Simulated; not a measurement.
# Tm2Pd4Si3, PBE: a self-consistent calculation at fixed positions

Program: an electronic-structure code (development build), plane waves with its own PAW datasets. The cell is a crystal's, with a point defect. It was generated, and needn't be a real material.

## Input

Lengths are in Å, energies in eV and positions fractional. Keys for the starting density, mixing and convergence are left out.

```yaml
crystal:
  lattice:
    - [-1.953189, 2.073613, 4.916112]
    - [4.157299, -0.004255, 0.10582]
    - [1.944679, 6.453256, -5.016023]
  atoms:
    - { symbol: Tm, position: [0.998118, 0.99491, 0.999464] }
    - { symbol: Tm, position: [0.505781, 0.010313, 0.499283] }
    - { symbol: Pd, position: [0.123592, 0.246218, 0.619821] }
    - { symbol: Pd, position: [0.615677, 0.241153, 0.128267] }
    - { symbol: Pd, position: [0.372831, 0.746265, 0.872824] }
    - { symbol: Pd, position: [0.869923, 0.761554, 0.375372] }
    - { symbol: Si, position: [0.067681, 0.372201, 0.314743] }
    - { symbol: Si, position: [0.566869, 0.36954, 0.815075] }
    - { symbol: Si, position: [0.939948, 0.630237, 0.691033] }
kpoints:
  mp_grid: { grid: [4, 5, 3], shift: [0.0, 0.5, 0.0] }
magnetization:
  spin_polarized: false
scf:
  occupations: { method: fermi_dirac }
  lower_state_search: "off"
hamiltonian:
  pseudopotentials: { kind: paw }
  xc: pbe
basis:
  ecutwfc: 420
```

## Result

- Free energy: -55627.9780 eV per cell, -6180.8864 eV per atom (its zero depends on the PAW datasets)
- Energy extrapolated to zero smearing: -55627.5364 eV per cell
- Valence electrons: 130
- k-points at the start of the run: 31
- Spin: not polarised

Electrons near each atom are the smooth valence density's integral over a sphere (radii in Å: Tm 1.40, Pd 1.40, Si 1.40). The spheres may overlap, only waves up to 11 Å⁻¹ are summed, and the values aren't ionic charges.

| Atom | Electrons |
|---|---|
| Tm 1 | 20.78 |
| Tm 2 | 20.79 |
| Pd 3 | 17.52 |
| Pd 4 | 17.24 |
| Pd 5 | 17.43 |
| Pd 6 | 17.39 |
| Si 7 | 3.45 |
| Si 8 | 3.58 |
| Si 9 | 3.63 |

Long-wave Fourier components of the smooth valence density, as its integral over the cell times exp(-iG·r), in electrons:

| h k l | d, Å | Re | Im |
|---|---|---|---|
| 0 0 1 | 7.907 | -2.00 | 2.62 |
| 1 0 0 | 5.184 | 1.67 | 1.61 |
| 1 0 -1 | 4.988 | -21.8 | 0.56 |
| 0 0 2 | 3.954 | 31.9 | 1.75 |
| 0 1 0 | 3.905 | 33.6 | -1.89 |
| 1 0 1 | 3.887 | 31.3 | -1.37 |
| 1 -1 -1 | 3.767 | 29.9 | -1.16 |
| 0 1 1 | 3.692 | -1.99 | -0.65 |
| 1 0 -2 | 3.647 | 0.36 | 0.45 |
| 1 -1 0 | 3.635 | 0.58 | -1.38 |
| 0 1 -1 | 3.338 | 1.31 | 3.60 |
| 1 -1 -2 | 3.207 | 3.49 | -0.42 |
| 1 -1 1 | 2.976 | -11.7 | -1.13 |
| 0 1 2 | 2.973 | -11.7 | -1.25 |

This state isn't known to be the ground state.
